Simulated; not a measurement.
# Sr2N4H8, PBE: a self-consistent calculation at fixed positions

Program: an electronic-structure code (development build), plane waves with its own PAW datasets. The cell matches entry 1535849 of the Crystallography Open Database, at 1.000 times its volume per atom.

## Input

Lengths are in Å, energies in eV and positions fractional. Keys for the starting density, mixing and convergence are left out.

```yaml
crystal:
  lattice:
    - [0.0, 5.451572, 0.0]
    - [5.451572, 0.0, 0.0]
    - [2.725786, 2.725786, -5.455573]
  atoms:
    - { symbol: Sr, position: [0.0, 0.0, 0.0] }
    - { symbol: Sr, position: [0.75, 0.25, 0.5] }
    - { symbol: "N", position: [0.24, 0.24, 0.52] }
    - { symbol: "N", position: [0.99, 0.49, 0.02] }
    - { symbol: "N", position: [0.51, 0.01, 0.98] }
    - { symbol: "N", position: [0.76, 0.76, 0.48] }
    - { symbol: H, position: [0.86, 0.7, 0.6] }
    - { symbol: H, position: [0.45, 0.79, 0.1] }
    - { symbol: H, position: [0.54, 0.7, 0.6] }
    - { symbol: H, position: [0.45, 0.11, 0.1] }
    - { symbol: H, position: [0.89, 0.55, 0.9] }
    - { symbol: H, position: [0.3, 0.14, 0.4] }
    - { symbol: H, position: [0.21, 0.55, 0.9] }
    - { symbol: H, position: [0.3, 0.46, 0.4] }
kpoints:
  mp_grid: { grid: [4, 4, 4], shift: [0.0, 0.0, 0.5] }
magnetization:
  spin_polarized: false
scf:
  occupations: { method: fermi_dirac }
  lower_state_search: "off"
hamiltonian:
  pseudopotentials: { kind: paw }
  xc: pbe
basis:
  ecutwfc: 420
```

## Result

- Free energy: -8758.8302 eV per cell, -625.6307 eV per atom (its zero depends on the PAW datasets)
- Energy extrapolated to zero smearing: -8758.8302 eV per cell
- Valence electrons: 48
- k-points at the start of the run: 11
- Spin: not polarised

Electrons near each atom are the smooth valence density's integral over a sphere (radii in Å: Sr 1.40, N 1.02, H 0.66). The spheres may overlap, only waves up to 11 Å⁻¹ are summed, and the values aren't ionic charges.

| Atom | Electrons |
|---|---|
| Sr 1 | 8.07 |
| Sr 2 | 8.07 |
| N 3 | 5.10 |
| N 4 | 5.10 |
| N 5 | 5.10 |
| N 6 | 5.10 |
| H 7 | 0.85 |
| H 8 | 0.85 |
| H 9 | 0.85 |
| H 10 | 0.85 |
| H 11 | 0.85 |
| H 12 | 0.85 |
| H 13 | 0.85 |
| H 14 | 0.85 |

Long-wave Fourier components of the smooth valence density, as its integral over the cell times exp(-iG·r), in electrons:

| h k l | d, Å | Re | Im |
|---|---|---|---|
| 0 1 0 | 4.877 | 6.35 | -6.35 |
| 0 1 1 | 4.877 | 6.35 | 6.35 |
| 1 0 0 | 4.877 | 6.35 | 6.35 |
| 1 0 1 | 4.877 | 6.35 | -6.35 |
| 1 1 0 | 3.148 | -6.81 | 0.00 |
| 1 1 2 | 3.148 | -6.81 | 0.00 |
| 1 -1 1 | 3.148 | -6.81 | 0.00 |
| 1 -1 -1 | 3.148 | -6.81 | 0.00 |
| 0 1 2 | 3.026 | 4.48 | -4.48 |
| 0 1 -1 | 3.026 | 4.48 | 4.48 |
| 1 0 2 | 3.026 | 4.48 | 4.48 |
| 1 0 -1 | 3.026 | 4.48 | -4.48 |
| 0 0 2 | 2.728 | 22.2 | 0.00 |
| 0 2 1 | 2.726 | 22.5 | 0.00 |

This state isn't known to be the ground state.
